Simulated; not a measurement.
# MnO2H2, a composed functional: a self-consistent calculation at fixed positions

Program: an electronic-structure code (development build), plane waves with its own PAW datasets. The cell is strained, with displaced atoms. It was generated, and needn't be a real material.

## Input

Lengths are in Å, energies in eV and positions fractional. Keys for the starting density, mixing and convergence are left out.

```yaml
crystal:
  lattice:
    - [1.621867, 2.753711, 0.010567]
    - [-1.648903, 2.76932, -0.024471]
    - [0.048299, -0.011066, 4.495606]
  atoms:
    - { symbol: Mn, position: [0.971211, 0.025219, 0.011482], spin: 4.5 }
    - { symbol: O, position: [0.324189, 0.316023, 0.220881] }
    - { symbol: O, position: [0.66591, 0.667248, 0.798625] }
    - { symbol: H, position: [0.346439, 0.339345, 0.445151] }
    - { symbol: H, position: [0.66182, 0.683079, 0.555157] }
kpoints:
  mp_grid: { grid: [6, 6, 4], shift: [0, 0, 0] }
magnetization:
  spin_polarized: true
scf:
  occupations: { method: fermi_dirac }
hamiltonian:
  pseudopotentials: { kind: paw }
  xc: { preset: r2scan0, exx: 0.165 }
basis:
  ecutwfc: 500
```

## Result

- Free energy: -5073.0163 eV per cell, -1014.6033 eV per atom (its zero depends on the PAW datasets)
- Energy extrapolated to zero smearing: -5073.0163 eV per cell
- Valence electrons: 29
- k-points at the start of the run: 76
- Spin: collinear
- Total spin moment of the cell: about 5.0 μB

Electrons near each atom are the smooth valence density's integral over a sphere (radii in Å: Mn 1.40, O 0.95, H 0.66). The spheres may overlap, only waves up to 11 Å⁻¹ are summed, and the values aren't ionic charges. The spin moments are the program's own, from other spheres that don't overlap.

| Atom | Electrons | Spin moment, μB |
|---|---|---|
| Mn 1 | 14.56 | 4.10 |
| O 2 | 5.92 | 0.05 |
| O 3 | 5.84 | 0.06 |
| H 4 | 0.94 | 0.01 |
| H 5 | 0.78 | 0.01 |

Long-wave Fourier components of the smooth valence density, as its integral over the cell times exp(-iG·r), in electrons:

| h k l | d, Å | Re | Im |
|---|---|---|---|
| 0 0 1 | 4.495 | 13.6 | -1.04 |
| 0 1 0 | 2.826 | 5.52 | -1.77 |
| 1 0 0 | 2.802 | 5.16 | 1.65 |
| 1 1 0 | 2.761 | 4.56 | -0.13 |
| 0 1 -1 | 2.415 | 15.4 | -0.15 |
| 1 0 1 | 2.395 | 1.72 | 1.20 |
| 0 1 1 | 2.370 | 1.43 | -1.96 |
| 1 0 -1 | 2.361 | 14.7 | 2.71 |
| 1 1 -1 | 2.358 | 2.03 | -0.18 |
| 1 1 1 | 2.348 | 14.3 | -0.37 |
| 0 0 2 | 2.247 | 2.64 | -0.45 |
| 0 1 -2 | 1.777 | 10.3 | 0.68 |
| 1 0 2 | 1.767 | 6.85 | 0.25 |
| 1 1 -2 | 1.747 | 7.24 | 1.21 |

This state isn't known to be the ground state.
